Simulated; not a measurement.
# S3Ru3Ge3, PBE with on-site exact exchange: a self-consistent calculation at fixed positions

Program: an electronic-structure code (development build), plane waves with its own PAW datasets. The cell is a known structure type with other elements put in, at an estimated volume. It was generated, and needn't be a real material.

## Input

Lengths are in Å, energies in eV and positions fractional. Keys for the starting density, mixing and convergence are left out.

```yaml
crystal:
  lattice:
    - [6.78952085, 0.0, 0.0]
    - [-3.39475992, 5.8799013, 0.0]
    - [0.0, 0.0, 3.76953376]
  atoms:
    - { symbol: S, position: [0.582, 0.0, 0.5] }
    - { symbol: S, position: [0.418, 0.418, 0.5] }
    - { symbol: S, position: [0.0, 0.582, 0.5] }
    - { symbol: Ru, position: [0.252, 0.0, 0.0] }
    - { symbol: Ru, position: [0.748, 0.748, 0.0] }
    - { symbol: Ru, position: [0.0, 0.252, 0.0] }
    - { symbol: Ge, position: [0.3333, 0.6667, 0.0] }
    - { symbol: Ge, position: [0.6667, 0.3333, 0.0] }
    - { symbol: Ge, position: [0.0, 0.0, 0.5] }
kpoints:
  mp_grid: { grid: [3, 3, 5], shift: [0.0, 0.0, 0.5] }
magnetization:
  spin_polarized: true
scf:
  occupations: { method: fermi_dirac }
hamiltonian:
  pseudopotentials: { kind: paw }
  xc: pbe
  hubbard:
    projectors: all-electron-ortho-atomic
    sites: [{ species: Ru, l: d, exx: { coeff: 0.14 } }]
basis:
  ecutwfc: 420
```

## Result

- Free energy: -33210.0728 eV per cell, -3690.0081 eV per atom (its zero depends on the PAW datasets)
- Energy extrapolated to zero smearing: -33209.9802 eV per cell
- Valence electrons: 108
- k-points at the start of the run: 12
- Spin: collinear
- Total spin moment of the cell: about 5.2 μB

Electrons near each atom are the smooth valence density's integral over a sphere (radii in Å: S 1.32, Ru 1.40, Ge 1.40). The spheres may overlap, only waves up to 11 Å⁻¹ are summed, and the values aren't ionic charges. The spin moments are the program's own, from other spheres that don't overlap.

| Atom | Electrons | Spin moment, μB |
|---|---|---|
| S 1 | 5.16 | 0.18 |
| S 2 | 5.16 | 0.18 |
| S 3 | 5.16 | 0.18 |
| Ru 4 | 15.00 | 1.38 |
| Ru 5 | 15.00 | 1.38 |
| Ru 6 | 15.00 | 1.38 |
| Ge 7 | 12.93 | -0.02 |
| Ge 8 | 12.93 | -0.02 |
| Ge 9 | 13.33 | -0.05 |

Long-wave Fourier components of the smooth valence density, as its integral over the cell times exp(-iG·r), in electrons:

| h k l | d, Å | Re | Im |
|---|---|---|---|
| 1 0 0 | 5.880 | 9.97 | 0.00 |
| 0 1 0 | 5.880 | 9.97 | 0.00 |
| 1 -1 0 | 5.880 | 9.96 | 0.00 |
| 0 0 1 | 3.769 | 34.5 | 0.00 |
| 1 1 0 | 3.395 | 16.1 | -15.8 |
| 2 -1 0 | 3.395 | 16.1 | 15.8 |
| 1 -2 0 | 3.395 | 16.1 | -15.8 |
| 0 1 1 | 3.173 | -7.87 | 0.00 |
| 0 1 -1 | 3.173 | -7.87 | 0.00 |
| 1 0 1 | 3.173 | -7.87 | 0.00 |
| 1 0 -1 | 3.173 | -7.87 | 0.00 |
| 1 -1 1 | 3.173 | -7.89 | 0.00 |
| 1 -1 -1 | 3.173 | -7.89 | 0.00 |
| 2 0 0 | 2.940 | -4.29 | 0.00 |

This state isn't known to be the ground state.
